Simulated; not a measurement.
# Co2As2, PBE: a self-consistent calculation at fixed positions

Program: an electronic-structure code (development build), plane waves with its own PAW datasets. The cell is a known structure type with other elements put in, at an estimated volume. It was generated, and needn't be a real material.

## Input

Lengths are in Å, energies in eV and positions fractional. Keys for the starting density, mixing and convergence are left out.

```yaml
crystal:
  lattice:
    - [5.11992964, 2.55996482, 2.55996482]
    - [2.55996482, 5.11992964, 2.55996482]
    - [2.55996482, 2.55996482, 5.11992964]
  atoms:
    - { symbol: Co, position: [0.0, 0.0, 0.0], spin: 3.0 }
    - { symbol: Co, position: [0.5, 0.5, 0.5], spin: 3.0 }
    - { symbol: As, position: [0.25, 0.25, 0.25] }
    - { symbol: As, position: [0.75, 0.75, 0.75] }
kpoints:
  mp_grid: { grid: [6, 6, 6], shift: [0.5, 0.5, 0.5] }
magnetization:
  spin_polarized: true
scf:
  occupations: { method: fermi_dirac }
hamiltonian:
  pseudopotentials: { kind: paw }
  xc: pbe
basis:
  ecutwfc: 420
```

## Result

- Free energy: -19963.5116 eV per cell, -4990.8779 eV per atom (its zero depends on the PAW datasets)
- Energy extrapolated to zero smearing: -19963.4060 eV per cell
- Valence electrons: 64
- k-points at the start of the run: 28
- Spin: collinear
- Total spin moment of the cell: about 2.1 μB

Electrons near each atom are the smooth valence density's integral over a sphere (radii in Å: Co 1.39, As 1.40). The spheres may overlap, only waves up to 11 Å⁻¹ are summed, and the values aren't ionic charges. The spin moments are the program's own, from other spheres that don't overlap.

| Atom | Electrons | Spin moment, μB |
|---|---|---|
| Co 1 | 16.48 | 1.06 |
| Co 2 | 16.48 | 1.06 |
| As 3 | 14.08 | -0.02 |
| As 4 | 14.08 | -0.02 |

Long-wave Fourier components of the smooth valence density, as the integral over the cell of the density times exp(-iG·r), in electrons:

| h k l | d, Å | Re | Im |
|---|---|---|---|
| 0 1 1 | 2.956 | 5.14 | 0.00 |
| 1 0 1 | 2.956 | 5.14 | 0.00 |
| 1 1 0 | 2.956 | 5.14 | 0.00 |
| 2 2 2 | 2.956 | 5.14 | 0.00 |
| 1 1 2 | 2.560 | 40.7 | 0.00 |
| 1 2 1 | 2.560 | 40.7 | 0.00 |
| 2 1 1 | 2.560 | 40.7 | 0.00 |
| 0 1 -1 | 1.810 | 30.4 | 0.00 |
| 1 0 -1 | 1.810 | 30.4 | 0.00 |
| 1 -1 0 | 1.810 | 30.4 | 0.00 |
| 3 3 2 | 1.810 | 30.4 | 0.00 |
| 2 3 3 | 1.810 | 30.4 | 0.00 |
| 3 2 3 | 1.810 | 30.4 | 0.00 |
| 0 0 2 | 1.544 | 4.16 | 0.00 |

This state isn't known to be the ground state.
